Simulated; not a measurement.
# Mg2S2O8, PBEsol: a self-consistent calculation at fixed positions

Program: an electronic-structure code (development build), plane waves with its own PAW datasets. The cell is strained, with displaced atoms. It was generated, and needn't be a real material.

## Input

Lengths are in Å, energies in eV and positions fractional. Keys for the starting density, mixing and convergence are left out.

```yaml
crystal:
  lattice:
    - [2.573081, 3.914889, 0.040072]
    - [2.568464, -3.911855, -0.016752]
    - [-0.029271, -0.046864, -6.426681]
  atoms:
    - { symbol: Mg, position: [0.991663, 0.005671, 0.997831] }
    - { symbol: Mg, position: [0.997535, 0.995637, 0.500236] }
    - { symbol: S, position: [0.337887, 0.631514, 0.753295] }
    - { symbol: S, position: [0.662541, 0.351177, 0.252006] }
    - { symbol: O, position: [0.252057, 0.755415, 0.936059] }
    - { symbol: O, position: [0.759829, 0.254042, 0.437808] }
    - { symbol: O, position: [0.759454, 0.260532, 0.068085] }
    - { symbol: O, position: [0.265447, 0.755101, 0.561167] }
    - { symbol: O, position: [0.69252, 0.784627, 0.746491] }
    - { symbol: O, position: [0.297148, 0.233155, 0.254682] }
    - { symbol: O, position: [0.785555, 0.695823, 0.246371] }
    - { symbol: O, position: [0.230275, 0.305563, 0.747503] }
kpoints:
  mp_grid: { grid: [4, 4, 3], shift: [0.0, 0.5, 0.5] }
magnetization:
  spin_polarized: false
scf:
  occupations: { method: cold, width: 0.1361 }
  lower_state_search: "off"
hamiltonian:
  pseudopotentials: { kind: paw }
  xc: pbesol
basis:
  ecutwfc: 420
```

## Result

- Free energy: -10083.7281 eV per cell, -840.3107 eV per atom (its zero depends on the PAW datasets)
- Energy extrapolated to zero smearing: -10083.7281 eV per cell
- Valence electrons: 80
- k-points at the start of the run: 24
- Spin: not polarised

Electrons near each atom are the smooth valence density's integral over a sphere (radii in Å: Mg 1.40, S 1.32, O 0.95). The spheres may overlap, only waves up to 11 Å⁻¹ are summed, and the values aren't ionic charges.

| Atom | Electrons |
|---|---|
| Mg 1 | 9.55 |
| Mg 2 | 9.58 |
| S 3 | 10.67 |
| S 4 | 10.53 |
| O 5 | 6.01 |
| O 6 | 6.07 |
| O 7 | 6.09 |
| O 8 | 6.01 |
| O 9 | 5.95 |
| O 10 | 5.86 |
| O 11 | 6.00 |
| O 12 | 6.09 |

Long-wave Fourier components of the smooth valence density, as the integral over the cell of the density times exp(-iG·r), in electrons:

| h k l | d, Å | Re | Im |
|---|---|---|---|
| 0 0 1 | 6.426 | -0.36 | -0.07 |
| 1 0 0 | 4.299 | 10.8 | 0.36 |
| 0 1 0 | 4.295 | 9.58 | -0.26 |
| 1 -1 0 | 3.913 | 10.7 | 1.47 |
| 1 0 -1 | 3.599 | -12.5 | 1.53 |
| 0 1 1 | 3.571 | -12.8 | 0.56 |
| 0 1 -1 | 3.570 | 12.3 | -0.86 |
| 1 0 1 | 3.548 | 13.2 | -0.75 |
| 1 -1 -1 | 3.364 | 14.1 | -0.18 |
| 1 -1 1 | 3.321 | -14.2 | 0.47 |
| 0 0 2 | 3.213 | 3.84 | -0.08 |
| 1 0 -2 | 2.593 | 15.5 | 0.13 |
| 0 1 2 | 2.573 | 16.9 | 0.61 |
| 0 1 -2 | 2.572 | 16.5 | -0.05 |

This state isn't known to be the ground state.
